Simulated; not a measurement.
# La8Sb8Te7, revPBE: a self-consistent calculation at fixed positions

Program: an electronic-structure code (development build), plane waves with its own PAW datasets. The cell is a crystal's, with a point defect. It was generated, and needn't be a real material.

## Input

Lengths are in Å, energies in eV and positions fractional. Keys for the starting density, mixing and convergence are left out.

```yaml
crystal:
  lattice:
    - [8.168351, 0.114141, -0.151722]
    - [0.121553, 8.735981, -0.007347]
    - [-0.199417, -0.009068, 11.368209]
  atoms:
    - { symbol: La, position: [0.236371, 0.116479, 0.342407] }
    - { symbol: La, position: [0.229423, 0.619506, 0.326016] }
    - { symbol: La, position: [0.289122, 0.384201, 0.839625] }
    - { symbol: La, position: [0.271785, 0.857929, 0.855201] }
    - { symbol: La, position: [0.748312, 0.118326, 0.167498] }
    - { symbol: La, position: [0.710538, 0.595019, 0.149982] }
    - { symbol: La, position: [0.761687, 0.363725, 0.657769] }
    - { symbol: La, position: [0.782332, 0.870863, 0.652474] }
    - { symbol: Sb, position: [0.096879, 0.146697, 0.024349] }
    - { symbol: Sb, position: [0.092292, 0.615643, 0.044809] }
    - { symbol: Sb, position: [0.397767, 0.377344, 0.539097] }
    - { symbol: Sb, position: [0.381932, 0.887139, 0.544811] }
    - { symbol: Sb, position: [0.577814, 0.08997, 0.455643] }
    - { symbol: Sb, position: [0.578062, 0.630131, 0.465588] }
    - { symbol: Sb, position: [0.93184, 0.368558, 0.962729] }
    - { symbol: Sb, position: [0.912243, 0.900259, 0.967579] }
    - { symbol: Te, position: [0.119165, 0.639819, 0.640276] }
    - { symbol: Te, position: [0.392691, 0.373088, 0.155221] }
    - { symbol: Te, position: [0.395069, 0.873602, 0.15094] }
    - { symbol: Te, position: [0.581682, 0.100301, 0.860473] }
    - { symbol: Te, position: [0.571437, 0.616343, 0.842905] }
    - { symbol: Te, position: [0.910759, 0.348695, 0.349476] }
    - { symbol: Te, position: [0.914284, 0.857634, 0.343862] }
kpoints:
  mp_grid: { grid: [3, 2, 2], shift: [0.5, 0.0, 0.0] }
magnetization:
  spin_polarized: false
scf:
  occupations: { method: fermi_dirac }
  lower_state_search: "off"
hamiltonian:
  pseudopotentials: { kind: paw }
  xc: revpbe
basis:
  ecutwfc: 420
```

## Result

- Free energy: -150907.9762 eV per cell, -6561.2164 eV per atom (its zero depends on the PAW datasets)
- Energy extrapolated to zero smearing: -150907.8683 eV per cell
- Valence electrons: 320
- k-points at the start of the run: 8
- Spin: not polarised

Electrons near each atom are the smooth valence density's integral over a sphere (radii in Å: La 1.40, Sb 1.40, Te 1.40). The spheres may overlap, only waves up to 11 Å⁻¹ are summed, and the values aren't ionic charges.

| Atom | Electrons |
|---|---|
| La 1 | 8.18 |
| La 2 | 8.16 |
| La 3 | 8.15 |
| La 4 | 8.15 |
| La 5 | 8.14 |
| La 6 | 8.09 |
| La 7 | 8.09 |
| La 8 | 8.10 |
| Sb 9 | 13.37 |
| Sb 10 | 13.17 |
| Sb 11 | 13.13 |
| Sb 12 | 13.19 |
| Sb 13 | 13.22 |
| Sb 14 | 13.13 |
| Sb 15 | 13.38 |
| Sb 16 | 13.16 |
| Te 17 | 14.12 |
| Te 18 | 14.15 |
| Te 19 | 14.13 |
| Te 20 | 14.10 |
| Te 21 | 14.17 |
| Te 22 | 14.15 |
| Te 23 | 14.13 |

Long-wave Fourier components of the smooth valence density, as the integral over the cell of the density times exp(-iG·r), in electrons:

| h k l | d, Å | Re | Im |
|---|---|---|---|
| 0 0 1 | 11.363 | 10.1 | -14.6 |
| 0 1 0 | 8.733 | -6.75 | 10.2 |
| 1 0 0 | 8.162 | -13.3 | -6.43 |
| 0 1 -1 | 6.927 | 12.9 | -3.41 |
| 0 1 1 | 6.921 | -6.60 | -18.0 |
| 1 0 -1 | 6.745 | 37.6 | 9.65 |
| 1 0 1 | 6.519 | 28.4 | -17.6 |
| 1 1 0 | 6.048 | 2.10 | 12.3 |
| 1 -1 0 | 5.882 | -13.9 | 8.04 |
| 0 0 2 | 5.681 | 35.3 | 11.7 |
| 1 1 -1 | 5.400 | 9.75 | -9.83 |
| 1 1 1 | 5.279 | -7.57 | -6.99 |
| 1 -1 -1 | 5.279 | 6.77 | 14.7 |
| 1 -1 1 | 5.170 | 8.30 | -0.45 |

This state isn't known to be the ground state.
